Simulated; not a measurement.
# Ni4Li2Sn2, PBE: a self-consistent calculation at fixed positions

Program: an electronic-structure code (development build), plane waves with its own PAW datasets. The cell is strained, with displaced atoms. It was generated, and needn't be a real material.

## Input

Lengths are in Å, energies in eV and positions fractional. Keys for the starting density, mixing and convergence are left out.

```yaml
crystal:
  lattice:
    - [-2.990405, 0.019983, 2.983909]
    - [2.994953, -0.008064, 2.988457]
    - [-0.028048, 5.90339, 0.011919]
  atoms:
    - { symbol: Ni, position: [0.985308, 0.513712, 0.247786] }
    - { symbol: Ni, position: [0.488266, 0.959772, 0.756835] }
    - { symbol: Ni, position: [0.02256, 0.578268, 0.744287] }
    - { symbol: Ni, position: [0.498427, 4.6e-05, 0.248726] }
    - { symbol: Li, position: [0.973194, 0.99284, 0.488144] }
    - { symbol: Li, position: [0.543899, 0.506547, 0.99548] }
    - { symbol: Sn, position: [0.949095, 0.961151, 0.007221] }
    - { symbol: Sn, position: [0.553927, 0.490526, 0.463531] }
kpoints:
  mp_grid: { grid: [4, 4, 3], shift: [0.5, 0.5, 0.0] }
magnetization:
  spin_polarized: false
scf:
  occupations: { method: fermi_dirac }
  lower_state_search: "off"
hamiltonian:
  pseudopotentials: { kind: paw }
  xc: pbe
basis:
  ecutwfc: 420
```

## Result

- Free energy: -35816.9285 eV per cell, -4477.1161 eV per atom (its zero depends on the PAW datasets)
- Energy extrapolated to zero smearing: -35816.8636 eV per cell
- Valence electrons: 106
- k-points at the start of the run: 24
- Spin: not polarised

Electrons near each atom are the smooth valence density's integral over a sphere (radii in Å: Ni 1.38, Li 1.40, Sn 1.40). The spheres may overlap, only waves up to 11 Å⁻¹ are summed, and the values aren't ionic charges.

| Atom | Electrons |
|---|---|
| Ni 1 | 18.00 |
| Ni 2 | 17.67 |
| Ni 3 | 17.79 |
| Ni 4 | 17.87 |
| Li 5 | 3.32 |
| Li 6 | 3.34 |
| Sn 7 | 12.75 |
| Sn 8 | 12.67 |

Long-wave Fourier components of the smooth valence density, as its integral over the cell times exp(-iG·r), in electrons:

| h k l | d, Å | Re | Im |
|---|---|---|---|
| 0 0 1 | 5.903 | 0.79 | -3.39 |
| 0 1 0 | 4.231 | 1.12 | 14.7 |
| 1 0 0 | 4.224 | -0.05 | 5.70 |
| 1 0 1 | 3.451 | 17.1 | 1.49 |
| 0 1 -1 | 3.445 | 23.8 | -0.01 |
| 0 1 1 | 3.433 | 5.21 | 5.30 |
| 1 0 -1 | 3.420 | 6.69 | -1.13 |
| 1 -1 0 | 2.993 | -33.9 | -7.62 |
| 1 1 0 | 2.986 | -32.7 | 5.43 |
| 0 0 2 | 2.952 | -35.1 | 2.88 |
| 1 -1 1 | 2.679 | -0.61 | 1.80 |
| 1 1 1 | 2.669 | -5.09 | 5.76 |
| 1 1 -1 | 2.660 | 2.77 | 3.23 |
| 1 -1 -1 | 2.659 | 1.19 | 4.02 |

This state isn't known to be the ground state.
